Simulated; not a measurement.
# PrO3, LDA +U: a self-consistent calculation at fixed positions

Program: an electronic-structure code (development build), plane waves with its own PAW datasets. The cell is a crystal's, with a point defect. It was generated, and needn't be a real material.

## Input

Lengths are in Å, energies in eV and positions fractional. Keys for the starting density, mixing and convergence are left out.

```yaml
crystal:
  lattice:
    - [4.000837, -0.002017, 0.005569]
    - [-0.002017, 4.03041, -0.008194]
    - [0.005569, -0.008194, 4.021928]
  atoms:
    - { symbol: Pr, position: [0.968527, 0.891948, 0.96287] }
    - { symbol: O, position: [0.538943, 0.590174, 0.006375] }
    - { symbol: O, position: [0.992533, 0.575845, 0.51001] }
    - { symbol: O, position: [0.418244, 0.089657, 0.497063] }
kpoints:
  mp_grid: { grid: [5, 5, 5], shift: [0.0, 0.0, 0.0] }
magnetization:
  spin_polarized: false
scf:
  occupations: { method: fermi_dirac }
hamiltonian:
  pseudopotentials: { kind: paw }
  xc: lda
  hubbard:
    projectors: all-electron-ortho-atomic
    sites: [{ species: Pr, l: f, u_eff: 6.34 }]
basis:
  ecutwfc: 420
```

## Result

- Free energy: -8410.9499 eV per cell, -2102.7375 eV per atom (its zero depends on the PAW datasets)
- Energy extrapolated to zero smearing: -8410.8456 eV per cell
- Valence electrons: 31
- k-points at the start of the run: 63
- Spin: not polarised

Electrons near each atom are the smooth valence density's integral over a sphere (radii in Å: Pr 1.40, O 0.95). The spheres may overlap, only waves up to 11 Å⁻¹ are summed, and the values aren't ionic charges.

| Atom | Electrons |
|---|---|
| Pr 1 | 10.36 |
| O 2 | 5.43 |
| O 3 | 5.37 |
| O 4 | 5.22 |

Eigenvalues of the Hubbard occupation matrices (for one spin):

- Pr 1 4f: 0.01 0.01 0.01 0.01 0.02 0.03 0.90

Long-wave Fourier components of the smooth valence density, as its integral over the cell times exp(-iG·r), in electrons:

| h k l | d, Å | Re | Im |
|---|---|---|---|
| 0 1 0 | 4.030 | 1.36 | 7.28 |
| 0 0 1 | 4.022 | 2.36 | 1.80 |
| 1 0 0 | 4.001 | 3.13 | 0.48 |
| 0 1 -1 | 2.853 | 1.36 | 4.99 |
| 0 1 1 | 2.841 | -0.32 | 6.50 |
| 1 -1 0 | 2.841 | 2.95 | -6.91 |
| 1 0 1 | 2.840 | -0.08 | 5.53 |
| 1 1 0 | 2.838 | -1.85 | 2.78 |
| 1 0 -1 | 2.833 | 0.39 | 2.21 |
| 1 -1 1 | 2.326 | 11.6 | 4.74 |
| 1 1 -1 | 2.320 | 12.0 | -1.83 |
| 1 1 1 | 2.318 | 10.4 | -1.34 |
| 1 -1 -1 | 2.315 | 10.5 | 3.92 |
| 0 2 0 | 2.015 | 4.73 | -5.37 |

This state isn't known to be the ground state.
